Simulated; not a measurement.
# La3Mg3Pd3, a composed functional: a self-consistent calculation at fixed positions

Program: an electronic-structure code (development build), plane waves with its own PAW datasets. The cell is a known structure type with other elements put in, at an estimated volume. It was generated, and needn't be a real material.

## Input

Lengths are in Å, energies in eV and positions fractional. Keys for the starting density, mixing and convergence are left out.

```yaml
crystal:
  lattice:
    - [7.681793, 0.0, 0.0]
    - [-3.840897, 6.652628, 0.0]
    - [0.0, 0.0, 4.191511]
  atoms:
    - { symbol: La, position: [0.58449, 0.0, 0.0] }
    - { symbol: La, position: [0.41551, 0.41551, 0.0] }
    - { symbol: La, position: [0.0, 0.58449, 0.0] }
    - { symbol: Mg, position: [0.239, 0.0, 0.5] }
    - { symbol: Mg, position: [0.761, 0.761, 0.5] }
    - { symbol: Mg, position: [0.0, 0.239, 0.5] }
    - { symbol: Pd, position: [0.3333, 0.6667, 0.5] }
    - { symbol: Pd, position: [0.6667, 0.3333, 0.5] }
    - { symbol: Pd, position: [0.0, 0.0, 0.0] }
kpoints:
  mp_grid: { grid: [2, 2, 3], shift: [0, 0, 0] }
magnetization:
  spin_polarized: false
scf:
  occupations: { method: gaussian, width: 0.2045 }
hamiltonian:
  pseudopotentials: { kind: paw }
  xc:
    exchange: hjs_pbesol
    correlation: pbesol
    exx: { coeff: 0.192, omega: 0.18 }
basis:
  ecutwfc: 420
```

## Result

The hybrid ran on the mesh above. Its free energy and density were then corrected to a 3×3×4 mesh, by adding the change that a PBEsol run showed between the two meshes.

- Free energy: -45066.9147 eV per cell, -5007.4350 eV per atom (its zero depends on the PAW datasets)
- Valence electrons: 117
- k-points at the start of the run: 6
- Spin: not polarised

Electrons near each atom are the smooth valence density's integral over a sphere (radii in Å: La 1.40, Mg 1.40, Pd 1.40). The spheres may overlap, only waves up to 11 Å⁻¹ are summed, and the values aren't ionic charges.

| Atom | Electrons |
|---|---|
| La 1 | 8.17 |
| La 2 | 8.17 |
| La 3 | 8.17 |
| Mg 4 | 9.02 |
| Mg 5 | 9.02 |
| Mg 6 | 9.02 |
| Pd 7 | 17.34 |
| Pd 8 | 17.34 |
| Pd 9 | 17.35 |

Long-wave Fourier components of the smooth valence density, as its integral over the cell times exp(-iG·r), in electrons:

| h k l | d, Å | Re | Im |
|---|---|---|---|
| 1 -1 0 | 6.653 | 4.10 | 0.00 |
| 0 1 0 | 6.653 | 4.11 | 0.00 |
| 1 0 0 | 6.653 | 4.11 | 0.00 |
| 0 0 1 | 4.191 | -20.1 | 0.00 |
| 1 -2 0 | 3.841 | 27.6 | -3.99 |
| 2 -1 0 | 3.841 | 27.6 | 3.99 |
| 1 1 0 | 3.841 | 27.6 | -3.99 |
| 1 -1 1 | 3.546 | 14.0 | 0.00 |
| 1 -1 -1 | 3.546 | 14.0 | 0.00 |
| 0 1 1 | 3.546 | 14.0 | 0.00 |
| 0 1 -1 | 3.546 | 14.0 | 0.00 |
| 1 0 1 | 3.546 | 14.0 | 0.00 |
| 1 0 -1 | 3.546 | 14.0 | 0.00 |
| 2 -2 0 | 3.326 | 1.95 | 0.00 |

This state isn't known to be the ground state.
